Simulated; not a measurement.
# F8Li4Cs4, a composed functional: a self-consistent calculation at fixed positions

Program: an electronic-structure code (development build), plane waves with its own PAW datasets. The cell is disordered. It was generated, and needn't be a real material.

## Input

Lengths are in Å, energies in eV and positions fractional. Keys for the starting density, mixing and convergence are left out.

```yaml
crystal:
  lattice:
    - [6.928857, 1.312382, 0.26061]
    - [0.031672, 8.012733, 0.613254]
    - [-1.153079, -0.289872, 5.815353]
  atoms:
    - { symbol: F, position: [0.216457, 0.413293, 0.691208] }
    - { symbol: F, position: [0.240147, 0.083278, 0.211022] }
    - { symbol: Li, position: [0.965169, 0.063943, 0.806228] }
    - { symbol: Li, position: [0.625124, 0.657943, 0.107968] }
    - { symbol: Li, position: [0.069886, 0.703571, 0.662803] }
    - { symbol: Li, position: [0.263626, 0.697799, 0.071317] }
    - { symbol: Cs, position: [0.017961, 0.402918, 0.055492] }
    - { symbol: Cs, position: [0.405115, 0.073169, 0.734414] }
    - { symbol: Cs, position: [0.774748, 0.98234, 0.30647] }
    - { symbol: Cs, position: [0.514549, 0.56587, 0.589594] }
    - { symbol: F, position: [0.043913, 0.312037, 0.584526] }
    - { symbol: F, position: [0.519006, 0.346294, 0.120192] }
    - { symbol: F, position: [0.727072, 0.206904, 0.926271] }
    - { symbol: F, position: [0.074648, 0.156729, 0.405012] }
    - { symbol: F, position: [0.3989, 0.860574, 0.277464] }
    - { symbol: F, position: [0.980059, 0.823259, 0.947525] }
kpoints:
  mp_grid: { grid: [3, 3, 3], shift: [0.0, 0.0, 0.0] }
magnetization:
  spin_polarized: false
scf:
  occupations: { method: fermi_dirac, width: 0.018 }
  lower_state_search: "off"
hamiltonian:
  pseudopotentials: { kind: paw }
  xc:
    exchange: { pbe: { weight: 1.0, kappa: 0.823, mu: 0.1304 } }
    correlation: { pbe: { weight: 1.0, beta: 0.0473 } }
basis:
  ecutwfc: 420
```

## Result

- Free energy: -29590.7415 eV per cell, -1849.4213 eV per atom (its zero depends on the PAW datasets)
- Energy extrapolated to zero smearing: -29590.7387 eV per cell
- Valence electrons: 104
- k-points at the start of the run: 14
- Spin: not polarised

Electrons near each atom are the smooth valence density's integral over a sphere (radii in Å: F 0.96, Li 1.40, Cs 1.40). The spheres may overlap, only waves up to 11 Å⁻¹ are summed, and the values aren't ionic charges.

| Atom | Electrons |
|---|---|
| F 1 | 6.68 |
| F 2 | 6.62 |
| Li 3 | 2.62 |
| Li 4 | 2.38 |
| Li 5 | 2.54 |
| Li 6 | 2.69 |
| Cs 7 | 6.71 |
| Cs 8 | 6.70 |
| Cs 9 | 6.70 |
| Cs 10 | 6.69 |
| F 11 | 6.67 |
| F 12 | 6.59 |
| F 13 | 6.66 |
| F 14 | 6.64 |
| F 15 | 6.64 |
| F 16 | 6.66 |

Long-wave Fourier components of the smooth valence density, as its integral over the cell times exp(-iG·r), in electrons:

| h k l | d, Å | Re | Im |
|---|---|---|---|
| 0 1 0 | 7.873 | 7.17 | -17.6 |
| 1 0 0 | 6.822 | 5.69 | -12.4 |
| 0 0 1 | 5.846 | 5.66 | -3.39 |
| 1 1 0 | 5.754 | 0.09 | -6.01 |
| 1 0 -1 | 4.872 | -1.27 | 3.05 |
| 0 1 1 | 4.831 | 4.31 | -10.7 |
| 1 -1 0 | 4.713 | 4.53 | 8.27 |
| 0 1 -1 | 4.567 | -3.33 | 14.6 |
| 1 1 -1 | 4.327 | 22.0 | 17.3 |
| 1 0 1 | 4.104 | -1.72 | 16.7 |
| 1 -1 -1 | 3.980 | -5.29 | -14.2 |
| 0 2 0 | 3.937 | -3.96 | 5.17 |
| 1 1 1 | 3.906 | -4.67 | 12.1 |
| 1 2 0 | 3.748 | -5.76 | -0.26 |

This state isn't known to be the ground state.
